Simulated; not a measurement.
# Ba2Au4S4, PBE: a self-consistent calculation at fixed positions

Program: an electronic-structure code (development build), plane waves with its own PAW datasets. The cell matches entry 4345844 of the Crystallography Open Database, at 0.979 times its volume per atom.

## Input

Lengths are in Å, energies in eV and positions fractional. Keys for the starting density, mixing and convergence are left out.

```yaml
crystal:
  lattice:
    - [0.0, 6.344123, 0.0]
    - [6.344123, 0.0, 0.0]
    - [3.172061, 3.172061, -6.347975]
  atoms:
    - { symbol: Ba, position: [0.375, 0.625, 0.75] }
    - { symbol: Ba, position: [0.625, 0.375, 0.25] }
    - { symbol: Au, position: [0.0, 0.5, 0.5] }
    - { symbol: Au, position: [0.5, 0.0, 0.0] }
    - { symbol: Au, position: [0.0, 0.0, 0.5] }
    - { symbol: Au, position: [0.0, 0.0, 0.0] }
    - { symbol: S, position: [0.1303, 0.3803, 0.2394] }
    - { symbol: S, position: [0.3803, 0.1303, 0.7394] }
    - { symbol: S, position: [0.8697, 0.6197, 0.7606] }
    - { symbol: S, position: [0.6197, 0.8697, 0.2606] }
kpoints:
  mp_grid: { grid: [3, 3, 3], shift: [0.0, 0.0, 0.0] }
magnetization:
  spin_polarized: false
scf:
  occupations: { method: fermi_dirac }
  lower_state_search: "off"
hamiltonian:
  pseudopotentials: { kind: paw }
  xc: pbe
basis:
  ecutwfc: 420
```

## Result

- Free energy: -68114.0855 eV per cell, -6811.4085 eV per atom (its zero depends on the PAW datasets)
- Energy extrapolated to zero smearing: -68114.0854 eV per cell
- Valence electrons: 120
- k-points at the start of the run: 6
- Spin: not polarised

Electrons near each atom are the smooth valence density's integral over a sphere (radii in Å: Ba 1.40, Au 1.40, S 1.32). The spheres may overlap, only waves up to 11 Å⁻¹ are summed, and the values aren't ionic charges.

| Atom | Electrons |
|---|---|
| Ba 1 | 7.36 |
| Ba 2 | 7.36 |
| Au 3 | 17.96 |
| Au 4 | 17.96 |
| Au 5 | 17.96 |
| Au 6 | 17.96 |
| S 7 | 5.57 |
| S 8 | 5.57 |
| S 9 | 5.57 |
| S 10 | 5.57 |

Long-wave Fourier components of the smooth valence density, as its integral over the cell times exp(-iG·r), in electrons:

| h k l | d, Å | Re | Im |
|---|---|---|---|
| 0 1 0 | 5.675 | 22.5 | 0.00 |
| 0 1 1 | 5.675 | 22.5 | 0.00 |
| 1 0 0 | 5.675 | 22.5 | 0.00 |
| 1 0 1 | 5.675 | -22.5 | 0.00 |
| 1 1 0 | 3.663 | -4.51 | 0.00 |
| 1 1 2 | 3.663 | 4.51 | 0.00 |
| 1 -1 1 | 3.663 | 4.51 | 0.00 |
| 1 -1 -1 | 3.663 | -4.51 | 0.00 |
| 0 1 2 | 3.521 | 31.6 | 0.00 |
| 1 0 2 | 3.521 | 31.6 | 0.00 |
| 0 1 -1 | 3.521 | 31.6 | 0.00 |
| 1 0 -1 | 3.521 | -31.6 | 0.00 |
| 0 0 2 | 3.174 | 29.9 | 0.00 |
| 0 2 1 | 3.172 | 19.0 | 0.00 |

This state isn't known to be the ground state.
